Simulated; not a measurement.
# Sr2HVO6, BLYP: a self-consistent calculation at fixed positions

Program: an electronic-structure code (development build), plane waves with its own PAW datasets. The cell is a known structure type with other elements put in, then strained and with its atoms displaced. It was generated, and needn't be a real material.

## Input

Lengths are in Å, energies in eV and positions fractional. Keys for the starting density, mixing and convergence are left out.

```yaml
crystal:
  lattice:
    - [0.05309, 5.401416, 0.023056]
    - [5.442174, 0.052733, 0.015879]
    - [2.734459, 2.710035, -3.863087]
  atoms:
    - { symbol: Sr, position: [0.236619, 0.756954, 0.489765] }
    - { symbol: Sr, position: [0.741729, 0.182201, 0.564688] }
    - { symbol: H, position: [0.038011, 0.996934, 0.010006] }
    - { symbol: V, position: [0.513667, 0.474712, 0.006904] }
    - { symbol: O, position: [0.280246, 0.206804, 0.493615] }
    - { symbol: O, position: [0.728064, 0.748901, 0.504806] }
    - { symbol: O, position: [0.225967, 0.244833, 0.030256] }
    - { symbol: O, position: [0.779487, 0.739675, 0.020451] }
    - { symbol: O, position: [0.232685, 0.741437, 0.069187] }
    - { symbol: O, position: [0.715712, 0.215171, 0.020451] }
kpoints:
  mp_grid: { grid: [4, 4, 5], shift: [0.5, 0.0, 0.5] }
magnetization:
  spin_polarized: false
scf:
  occupations: { method: fermi_dirac }
  lower_state_search: "off"
hamiltonian:
  pseudopotentials: { kind: paw }
  xc: blyp
basis:
  ecutwfc: 420
```

## Result

- Free energy: -13465.9488 eV per cell, -1346.5949 eV per atom (its zero depends on the PAW datasets)
- Energy extrapolated to zero smearing: -13465.7987 eV per cell
- Valence electrons: 70
- k-points at the start of the run: 40
- Spin: not polarised

Electrons near each atom are the smooth valence density's integral over a sphere (radii in Å: Sr 1.40, H 0.66, V 1.40, O 0.95). The spheres may overlap, only waves up to 11 Å⁻¹ are summed, and the values aren't ionic charges.

| Atom | Electrons |
|---|---|
| Sr 1 | 8.14 |
| Sr 2 | 8.10 |
| H 3 | 0.33 |
| V 4 | 13.40 |
| O 5 | 5.59 |
| O 6 | 5.55 |
| O 7 | 5.58 |
| O 8 | 5.50 |
| O 9 | 5.53 |
| O 10 | 5.65 |

Long-wave Fourier components of the smooth valence density, as its integral over the cell times exp(-iG·r), in electrons:

| h k l | d, Å | Re | Im |
|---|---|---|---|
| 0 1 0 | 4.469 | -4.18 | -0.69 |
| 1 0 0 | 4.452 | -9.74 | 0.62 |
| 0 1 1 | 4.443 | -9.18 | -1.76 |
| 1 0 1 | 4.416 | -12.0 | 1.42 |
| 0 0 1 | 3.882 | 8.04 | -2.90 |
| 1 1 1 | 3.871 | 7.89 | 1.71 |
| 1 -1 0 | 3.796 | 7.64 | -3.54 |
| 1 1 0 | 2.756 | 7.19 | 3.80 |
| 1 1 2 | 2.727 | 6.89 | -1.53 |
| 0 2 1 | 2.721 | 6.93 | 6.58 |
| 1 -1 -1 | 2.717 | 8.51 | -1.61 |
| 1 -1 1 | 2.712 | 6.61 | -2.84 |
| 2 0 1 | 2.700 | 7.71 | -1.32 |
| 0 1 -1 | 2.343 | -9.99 | -2.71 |

This state isn't known to be the ground state.
